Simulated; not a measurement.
# O3CrCa, a composed functional: a self-consistent calculation at fixed positions

Program: an electronic-structure code (development build), plane waves with its own PAW datasets. The cell is a known structure type with other elements put in, at an estimated volume. It was generated, and needn't be a real material.

## Input

Lengths are in Å, energies in eV and positions fractional. Keys for the starting density, mixing and convergence are left out.

```yaml
crystal:
  lattice:
    - [3.87388624, 0.0, 0.0]
    - [0.0, 3.87388624, 0.0]
    - [0.0, 0.0, 3.87388624]
  atoms:
    - { symbol: O, position: [0.5, 0.5, 0.0] }
    - { symbol: O, position: [0.0, 0.5, 0.5] }
    - { symbol: O, position: [0.5, 0.0, 0.5] }
    - { symbol: Cr, position: [0.5, 0.5, 0.5], spin: 3.0 }
    - { symbol: Ca, position: [0.0, 0.0, 0.0] }
kpoints:
  mp_grid: { grid: [5, 5, 5], shift: [0, 0, 0] }
magnetization:
  spin_polarized: true
scf:
  occupations: { method: fermi_dirac }
hamiltonian:
  pseudopotentials: { kind: paw }
  xc: { preset: r2scan0, exx: 0.372 }
basis:
  ecutwfc: 500
```

## Result

- Free energy: -6910.0120 eV per cell, -1382.0024 eV per atom (its zero depends on the PAW datasets)
- Energy extrapolated to zero smearing: -6910.0120 eV per cell
- Valence electrons: 42
- k-points at the start of the run: 10
- Spin: collinear
- Total spin moment of the cell: about 2.0 μB

Electrons near each atom are the smooth valence density's integral over a sphere (radii in Å: O 0.95, Cr 1.40, Ca 1.40). The spheres may overlap, only waves up to 11 Å⁻¹ are summed, and the values aren't ionic charges. The spin moments are the program's own, from other spheres that don't overlap.

| Atom | Electrons | Spin moment, μB |
|---|---|---|
| O 1 | 5.77 | -0.01 |
| O 2 | 5.77 | -0.01 |
| O 3 | 5.77 | -0.01 |
| Cr 4 | 14.20 | 1.75 |
| Ca 5 | 8.25 | 0.00 |

Long-wave Fourier components of the smooth valence density, as the integral over the cell of the density times exp(-iG·r), in electrons:

| h k l | d, Å | Re | Im |
|---|---|---|---|
| 0 0 1 | 3.874 | -8.90 | 0.00 |
| 0 1 0 | 3.874 | -8.90 | 0.00 |
| 1 0 0 | 3.874 | -8.90 | 0.00 |
| 0 1 1 | 2.739 | 9.38 | 0.00 |
| 0 1 -1 | 2.739 | 9.30 | 0.00 |
| 1 0 1 | 2.739 | 9.38 | 0.00 |
| 1 0 -1 | 2.739 | 9.30 | 0.00 |
| 1 1 0 | 2.739 | 9.38 | 0.00 |
| 1 -1 0 | 2.739 | 9.30 | 0.00 |
| 1 1 1 | 2.237 | 7.45 | 0.00 |
| 1 1 -1 | 2.237 | 7.48 | 0.00 |
| 1 -1 1 | 2.237 | 7.48 | 0.00 |
| 1 -1 -1 | 2.237 | 7.48 | 0.00 |
| 0 0 2 | 1.937 | 18.3 | 0.00 |

This state isn't known to be the ground state. A hybrid can settle in a wrong state on a partly filled d or f shell, so these values are doubtful.
